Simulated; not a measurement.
# F2Te2, PBE: a self-consistent calculation at fixed positions

Program: an electronic-structure code (development build), plane waves with its own PAW datasets. The cell is a known structure type with other elements put in, at an estimated volume. It was generated, and needn't be a real material.

## Input

Lengths are in Å, energies in eV and positions fractional. Keys for the starting density, mixing and convergence are left out.

```yaml
crystal:
  lattice:
    - [3.892404, 0.0, 0.0]
    - [-1.946202, 3.370924, 0.0]
    - [0.0, 0.0, 6.072776]
  atoms:
    - { symbol: F, position: [0.0, 0.0, 0.0] }
    - { symbol: F, position: [0.0, 0.0, 0.5] }
    - { symbol: Te, position: [0.33333, 0.66667, 0.25] }
    - { symbol: Te, position: [0.66666, 0.33333, 0.75] }
kpoints:
  mp_grid: { grid: [5, 5, 3], shift: [0.0, 0.0, 0.0] }
magnetization:
  spin_polarized: false
scf:
  occupations: { method: fermi_dirac }
  lower_state_search: "off"
hamiltonian:
  pseudopotentials: { kind: paw }
  xc: pbe
basis:
  ecutwfc: 420
```

## Result

- Free energy: -15571.9744 eV per cell, -3892.9936 eV per atom (its zero depends on the PAW datasets)
- Energy extrapolated to zero smearing: -15571.8878 eV per cell
- Valence electrons: 46
- k-points at the start of the run: 10
- Spin: not polarised

Electrons near each atom are the smooth valence density's integral over a sphere (radii in Å: F 0.96, Te 1.40). The spheres may overlap, only waves up to 11 Å⁻¹ are summed, and the values aren't ionic charges.

| Atom | Electrons |
|---|---|
| F 1 | 6.59 |
| F 2 | 6.59 |
| Te 3 | 13.66 |
| Te 4 | 13.66 |

Long-wave Fourier components of the smooth valence density, as its integral over the cell times exp(-iG·r), in electrons:

| h k l | d, Å | Re | Im |
|---|---|---|---|
| 1 0 0 | 3.371 | 1.31 | 0.00 |
| 1 -1 0 | 3.371 | 1.31 | 0.00 |
| 0 1 0 | 3.371 | 1.31 | 0.00 |
| 0 0 2 | 3.036 | -7.79 | 0.00 |
| 0 1 1 | 2.947 | 15.7 | 0.00 |
| 0 1 -1 | 2.947 | -15.7 | 0.00 |
| 1 0 1 | 2.947 | -15.7 | 0.00 |
| 1 0 -1 | 2.947 | 15.7 | 0.00 |
| 1 -1 1 | 2.947 | 15.7 | 0.00 |
| 1 -1 -1 | 2.947 | -15.7 | 0.00 |
| 0 1 2 | 2.256 | 15.9 | 0.00 |
| 0 1 -2 | 2.256 | 15.9 | 0.00 |
| 1 0 2 | 2.256 | 15.9 | 0.00 |
| 1 0 -2 | 2.256 | 15.9 | 0.00 |

This state isn't known to be the ground state.
